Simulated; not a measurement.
# V3C3, PBE with spin-orbit coupling: a self-consistent calculation at fixed positions

Program: an electronic-structure code (development build), plane waves with its own PAW datasets. The cell is a known structure type with other elements put in, at an estimated volume. It was generated, and needn't be a real material.

## Input

Lengths are in Å, energies in eV and positions fractional. Keys for the starting density, mixing and convergence are left out.

```yaml
crystal:
  lattice:
    - [4.88206255, 0.0, 0.0]
    - [-2.44103128, 4.2279924, 0.0]
    - [0.0, 0.0, 2.73493291]
  atoms:
    - { symbol: V, position: [0.0, 0.0, 0.0], spin: 2, spin_axis: [1.0, 0.0, 0.0] }
    - { symbol: V, position: [0.33333, 0.66667, 0.5], spin: 2, spin_axis: [1.0, 0.0, 0.0] }
    - { symbol: V, position: [0.66666, 0.33333, 0.5], spin: 2, spin_axis: [1.0, 0.0, 0.0] }
    - { symbol: C, position: [0.5, 0.0, 0.0] }
    - { symbol: C, position: [0.5, 0.5, 0.0] }
    - { symbol: C, position: [0.0, 0.5, 0.0] }
kpoints:
  mp_grid: { grid: [4, 4, 7], shift: [0.0, 0.0, 0.0] }
magnetization:
  noncollinear: true
  spin_orbit: true
scf:
  occupations: { method: fermi_dirac }
hamiltonian:
  pseudopotentials: { kind: paw_fr }
  xc: pbe
basis:
  ecutwfc: 420
```

## Result

- Free energy: -9488.9706 eV per cell, -1581.4951 eV per atom (its zero depends on the PAW datasets)
- Energy extrapolated to zero smearing: -9488.9153 eV per cell
- Valence electrons: 51
- k-points at the start of the run: 28
- Spin: spinor wavefunctions, with every site's spin moment under 0.01 μB

Electrons near each atom are the smooth valence density's integral over a sphere (radii in Å: V 1.40, C 1.06). The spheres may overlap, only waves up to 11 Å⁻¹ are summed, and the values aren't ionic charges.

| Atom | Electrons |
|---|---|
| V 1 | 12.06 |
| V 2 | 13.78 |
| V 3 | 13.78 |
| C 4 | 4.05 |
| C 5 | 4.05 |
| C 6 | 4.05 |

Long-wave Fourier components of the smooth valence density, as the integral over the cell of the density times exp(-iG·r), in electrons:

| h k l | d, Å | Re | Im |
|---|---|---|---|
| 0 1 0 | 4.228 | -3.12 | 0.00 |
| 1 0 0 | 4.228 | -3.12 | 0.00 |
| 1 -1 0 | 4.228 | -3.12 | 0.00 |
| 0 0 1 | 2.735 | -1.52 | 0.00 |
| 1 1 0 | 2.441 | 19.3 | 0.00 |
| 1 -2 0 | 2.441 | 19.3 | 0.00 |
| 2 -1 0 | 2.441 | 19.3 | 0.00 |
| 0 1 1 | 2.296 | 11.5 | 0.00 |
| 0 1 -1 | 2.296 | 11.5 | 0.00 |
| 1 0 1 | 2.296 | 11.5 | 0.00 |
| 1 0 -1 | 2.296 | 11.5 | 0.00 |
| 1 -1 1 | 2.296 | 11.5 | 0.00 |
| 1 -1 -1 | 2.296 | 11.5 | 0.00 |
| 0 2 0 | 2.114 | 4.32 | 0.00 |

This state isn't known to be the ground state.
